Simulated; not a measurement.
# SRe2, PBE with spin-orbit coupling: a self-consistent calculation at fixed positions

Program: an electronic-structure code (development build), plane waves with its own PAW datasets. The cell is a known structure type with other elements put in, at an estimated volume. It was generated, and needn't be a real material.

## Input

Lengths are in Å, energies in eV and positions fractional. Keys for the starting density, mixing and convergence are left out.

```yaml
crystal:
  lattice:
    - [0.0, 3.082493, 3.082493]
    - [3.082493, 0.0, 3.082493]
    - [3.082493, 3.082493, 0.0]
  atoms:
    - { symbol: S, position: [0.0, 0.0, 0.0] }
    - { symbol: Re, position: [0.25, 0.25, 0.25], spin: 2, spin_axis: [0.70711, 0.70711, 0.0] }
    - { symbol: Re, position: [0.75, 0.75, 0.75], spin: 2, spin_axis: [0.70711, 0.70711, 0.0] }
kpoints:
  mp_grid: { grid: [5, 5, 5], shift: [0.0, 0.0, 0.0] }
magnetization:
  noncollinear: true
  spin_orbit: true
scf:
  occupations: { method: fermi_dirac }
hamiltonian:
  pseudopotentials: { kind: paw_fr }
  xc: pbe
basis:
  ecutwfc: 420
```

## Result

- Free energy: -22687.5058 eV per cell, -7562.5019 eV per atom (its zero depends on the PAW datasets)
- Energy extrapolated to zero smearing: -22687.4297 eV per cell
- Valence electrons: 36
- k-points at the start of the run: 27
- Spin: spinor wavefunctions, with every site's spin moment under 0.01 μB

Electrons near each atom are the smooth valence density's integral over a sphere (radii in Å: S 1.32, Re 1.40). The spheres may overlap, only waves up to 11 Å⁻¹ are summed, and the values aren't ionic charges.

| Atom | Electrons |
|---|---|
| S 1 | 5.43 |
| Re 2 | 13.27 |
| Re 3 | 13.27 |

Long-wave Fourier components of the smooth valence density, as its integral over the cell times exp(-iG·r), in electrons:

| h k l | d, Å | Re | Im |
|---|---|---|---|
| 0 1 0 | 3.559 | 3.18 | 0.00 |
| 1 0 0 | 3.559 | 3.18 | 0.00 |
| 1 1 1 | 3.559 | 3.18 | 0.00 |
| 0 0 1 | 3.559 | 3.18 | 0.00 |
| 0 1 1 | 3.083 | -14.1 | 0.00 |
| 1 0 1 | 3.083 | -14.1 | 0.00 |
| 1 1 0 | 3.083 | -14.1 | 0.00 |
| 0 1 -1 | 2.180 | 11.7 | 0.00 |
| 1 0 -1 | 2.180 | 11.7 | 0.00 |
| 1 2 1 | 2.180 | 11.7 | 0.00 |
| 1 -1 0 | 2.180 | 11.7 | 0.00 |
| 2 1 1 | 2.180 | 11.7 | 0.00 |
| 1 1 2 | 2.180 | 11.7 | 0.00 |
| 2 2 1 | 1.859 | 0.42 | 0.00 |

This state isn't known to be the ground state.
